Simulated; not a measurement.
# Rb2B2H8, r2SCAN: a self-consistent calculation at fixed positions

Program: an electronic-structure code (development build), plane waves with its own PAW datasets. The cell matches entry 4315655 of the Crystallography Open Database, at 0.969 times its volume per atom.

## Input

Lengths are in Å, energies in eV and positions fractional. Keys for the starting density, mixing and convergence are left out.

```yaml
crystal:
  lattice:
    - [-2.47688438, 2.47688438, 3.86750625]
    - [2.47688438, -2.47688438, 3.86750625]
    - [2.47688438, 2.47688438, -3.86750625]
  atoms:
    - { symbol: Rb, position: [0.2329, 0.2329, 0.0] }
    - { symbol: Rb, position: [0.7671, 0.7671, 0.0] }
    - { symbol: B, position: [0.5, 0.0, 0.5] }
    - { symbol: B, position: [0.0, 0.5, 0.5] }
    - { symbol: H, position: [0.4551, 0.2043, 0.5] }
    - { symbol: H, position: [0.7957, 0.2957, 0.2508] }
    - { symbol: H, position: [0.7043, 0.9551, 0.5] }
    - { symbol: H, position: [0.0449, 0.5449, 0.7492] }
    - { symbol: H, position: [0.5449, 0.0449, 0.7492] }
    - { symbol: H, position: [0.2043, 0.4551, 0.5] }
    - { symbol: H, position: [0.2957, 0.7957, 0.2508] }
    - { symbol: H, position: [0.9551, 0.7043, 0.5] }
kpoints:
  mp_grid: { grid: [4, 4, 5], shift: [0.5, 0.5, 0.5] }
magnetization:
  spin_polarized: false
scf:
  occupations: { method: fermi_dirac, width: 0.0744 }
  lower_state_search: "off"
hamiltonian:
  pseudopotentials: { kind: paw }
  xc: r2scan
basis:
  ecutwfc: 500
```

## Result

- Free energy: -6996.5190 eV per cell, -583.0432 eV per atom (its zero depends on the PAW datasets)
- Energy extrapolated to zero smearing: -6996.5190 eV per cell
- Valence electrons: 32
- k-points at the start of the run: 26
- Spin: not polarised

Electrons near each atom are the smooth valence density's integral over a sphere (radii in Å: Rb 1.40, B 1.15, H 0.66). The spheres may overlap, only waves up to 11 Å⁻¹ are summed, and the values aren't ionic charges.

| Atom | Electrons |
|---|---|
| Rb 1 | 7.60 |
| Rb 2 | 7.60 |
| B 3 | 4.41 |
| B 4 | 4.41 |
| H 5 | 0.94 |
| H 6 | 0.94 |
| H 7 | 0.94 |
| H 8 | 0.94 |
| H 9 | 0.94 |
| H 10 | 0.94 |
| H 11 | 0.94 |
| H 12 | 0.94 |

Long-wave Fourier components of the smooth valence density, as its integral over the cell times exp(-iG·r), in electrons:

| h k l | d, Å | Re | Im |
|---|---|---|---|
| 1 0 0 | 4.172 | 1.24 | 0.00 |
| 1 0 -1 | 4.172 | 1.24 | 0.00 |
| 0 1 0 | 4.172 | 1.24 | 0.00 |
| 0 1 -1 | 4.172 | 1.24 | 0.00 |
| 1 1 -1 | 3.868 | -2.90 | 0.00 |
| 0 0 1 | 3.503 | 2.94 | 0.00 |
| 1 -1 0 | 3.503 | 2.94 | 0.00 |
| 0 2 -1 | 2.596 | -10.5 | -2.23 |
| 1 1 0 | 2.596 | -10.5 | 2.23 |
| 1 1 -2 | 2.596 | -10.5 | 2.23 |
| 2 0 -1 | 2.596 | -10.5 | -2.23 |
| 1 -1 1 | 2.477 | 8.58 | 0.00 |
| 1 -1 -1 | 2.477 | 8.58 | 0.00 |
| 1 2 -2 | 2.287 | -1.66 | 0.00 |

This state isn't known to be the ground state.
